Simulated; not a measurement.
# La2Cu4, r2SCAN with spin-orbit coupling: a self-consistent calculation at fixed positions

Program: an electronic-structure code (development build), plane waves with its own PAW datasets. The cell is strained, with displaced atoms. It was generated, and needn't be a real material.

## Input

Lengths are in Å, energies in eV and positions fractional. Keys for the starting density, mixing and convergence are left out.

```yaml
crystal:
  lattice:
    - [2.011686, 3.589694, -0.070565]
    - [-2.268847, 3.738166, -0.02372]
    - [-0.082348, -0.095691, 7.633767]
  atoms:
    - { symbol: La, position: [0.988818, 0.990552, 0.002506] }
    - { symbol: La, position: [0.021846, 0.977855, 0.500364] }
    - { symbol: Cu, position: [0.315065, 0.347334, 0.251673] }
    - { symbol: Cu, position: [0.329982, 0.341791, 0.746934] }
    - { symbol: Cu, position: [0.649117, 0.688015, 0.252017] }
    - { symbol: Cu, position: [0.689903, 0.655368, 0.75046] }
kpoints:
  mp_grid: { grid: [5, 5, 3], shift: [0.5, 0.0, 0.0] }
magnetization:
  noncollinear: true
  spin_orbit: true
scf:
  occupations: { method: fermi_dirac, width: 0.0966 }
hamiltonian:
  pseudopotentials: { kind: paw_fr }
  xc: r2scan
basis:
  ecutwfc: 500
```

## Result

- Free energy: -39020.6254 eV per cell, -6503.4376 eV per atom (its zero depends on the PAW datasets)
- Energy extrapolated to zero smearing: -39020.5815 eV per cell
- Valence electrons: 98
- k-points at the start of the run: 38
- Spin: spinor wavefunctions, with every site's spin moment under 0.01 μB

Electrons near each atom are the smooth valence density's integral over a sphere (radii in Å: La 1.40, Cu 1.40). The spheres may overlap, only waves up to 11 Å⁻¹ are summed, and the values aren't ionic charges.

| Atom | Electrons |
|---|---|
| La 1 | 8.24 |
| La 2 | 8.26 |
| Cu 3 | 18.66 |
| Cu 4 | 18.69 |
| Cu 5 | 18.69 |
| Cu 6 | 18.68 |

Long-wave Fourier components of the smooth valence density, as its integral over the cell times exp(-iG·r), in electrons:

| h k l | d, Å | Re | Im |
|---|---|---|---|
| 0 0 1 | 7.630 | -0.72 | -0.13 |
| 0 0 2 | 3.815 | -52.9 | 0.01 |
| 0 1 0 | 3.807 | -21.8 | 2.67 |
| 1 1 0 | 3.656 | -22.2 | 1.56 |
| 1 0 0 | 3.581 | -18.5 | -1.27 |
| 0 1 1 | 3.416 | 2.13 | -2.56 |
| 0 1 -1 | 3.397 | -1.45 | 2.26 |
| 1 1 -1 | 3.332 | 1.11 | 0.27 |
| 1 0 -1 | 3.283 | 2.84 | -0.82 |
| 1 1 1 | 3.264 | -0.60 | 0.37 |
| 1 0 1 | 3.202 | -2.16 | 3.24 |
| 0 1 2 | 2.704 | 34.4 | -0.89 |
| 0 1 -2 | 2.686 | 35.4 | -0.55 |
| 1 1 -2 | 2.675 | 34.4 | -0.09 |

This state isn't known to be the ground state.
